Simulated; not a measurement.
# Yb2S4Tl2, BLYP +U: a self-consistent calculation at fixed positions

Program: an electronic-structure code (development build), plane waves with its own PAW datasets. The cell is a known structure type with other elements put in, at an estimated volume. It was generated, and needn't be a real material.

## Input

Lengths are in Å, energies in eV and positions fractional. Keys for the starting density, mixing and convergence are left out.

```yaml
crystal:
  lattice:
    - [3.928814, 6.804894, 0.0]
    - [-1.964407, 3.402447, 0.0]
    - [0.0, -2.268298, 7.419221]
  atoms:
    - { symbol: Yb, position: [0.0, 0.0, 0.0], spin: 1.0 }
    - { symbol: Yb, position: [0.5, 0.0, 0.0], spin: -1.0 }
    - { symbol: S, position: [0.135, 0.27, 0.81] }
    - { symbol: S, position: [0.635, 0.27, 0.81] }
    - { symbol: S, position: [0.365, 0.73, 0.19] }
    - { symbol: S, position: [0.865, 0.73, 0.19] }
    - { symbol: Tl, position: [0.25, 0.5, 0.5] }
    - { symbol: Tl, position: [0.75, 0.5, 0.5] }
kpoints:
  mp_grid: { grid: [3, 5, 3], shift: [0.5, 0.5, 0.5] }
magnetization:
  spin_polarized: true
scf:
  occupations: { method: fermi_dirac, width: 0.0117 }
hamiltonian:
  pseudopotentials: { kind: paw }
  xc: blyp
  hubbard:
    sites: [{ species: Yb, l: f, u_eff: 5.31 }]
    projectors: all-electron-ortho-atomic
basis:
  ecutwfc: 420
```

## Result

- Free energy: -54215.7357 eV per cell, -6776.9670 eV per atom (its zero depends on the PAW datasets)
- Energy extrapolated to zero smearing: -54215.7357 eV per cell
- Valence electrons: 98
- k-points at the start of the run: 23
- Spin: collinear
- Total spin moment of the cell: about 0.0 μB

Electrons near each atom are the smooth valence density's integral over a sphere (radii in Å: Yb 1.40, S 1.32, Tl 1.40). The spheres may overlap, only waves up to 11 Å⁻¹ are summed, and the values aren't ionic charges. The spin moments are the program's own, from other spheres that don't overlap.

| Atom | Electrons | Spin moment, μB |
|---|---|---|
| Yb 1 | 22.02 | 0.77 |
| Yb 2 | 22.02 | -0.77 |
| S 3 | 5.42 | 0.01 |
| S 4 | 5.42 | -0.01 |
| S 5 | 5.42 | -0.01 |
| S 6 | 5.42 | 0.01 |
| Tl 7 | 11.17 | 0.00 |
| Tl 8 | 11.17 | 0.00 |

Long-wave Fourier components of the smooth valence density, as its integral over the cell times exp(-iG·r), in electrons:

| h k l | d, Å | Re | Im |
|---|---|---|---|
| 0 0 1 | 7.419 | 29.2 | 0.00 |
| 0 0 2 | 3.710 | 42.5 | 0.00 |
| 2 0 0 | 3.363 | 17.6 | 0.00 |
| 0 1 0 | 3.363 | 17.6 | 0.00 |
| 2 1 -1 | 3.363 | 17.6 | 0.00 |
| 2 0 -1 | 3.254 | 37.3 | 0.00 |
| 0 1 -1 | 3.254 | 37.3 | 0.00 |
| 2 1 0 | 3.254 | 37.3 | 0.00 |
| 2 0 1 | 2.903 | 54.3 | 0.00 |
| 2 1 -2 | 2.903 | 54.3 | 0.00 |
| 0 1 1 | 2.903 | 54.3 | 0.00 |
| 2 0 -2 | 2.703 | 13.0 | 0.00 |
| 0 1 -2 | 2.703 | 13.0 | 0.00 |
| 2 1 1 | 2.703 | 13.0 | 0.00 |

This state isn't known to be the ground state.
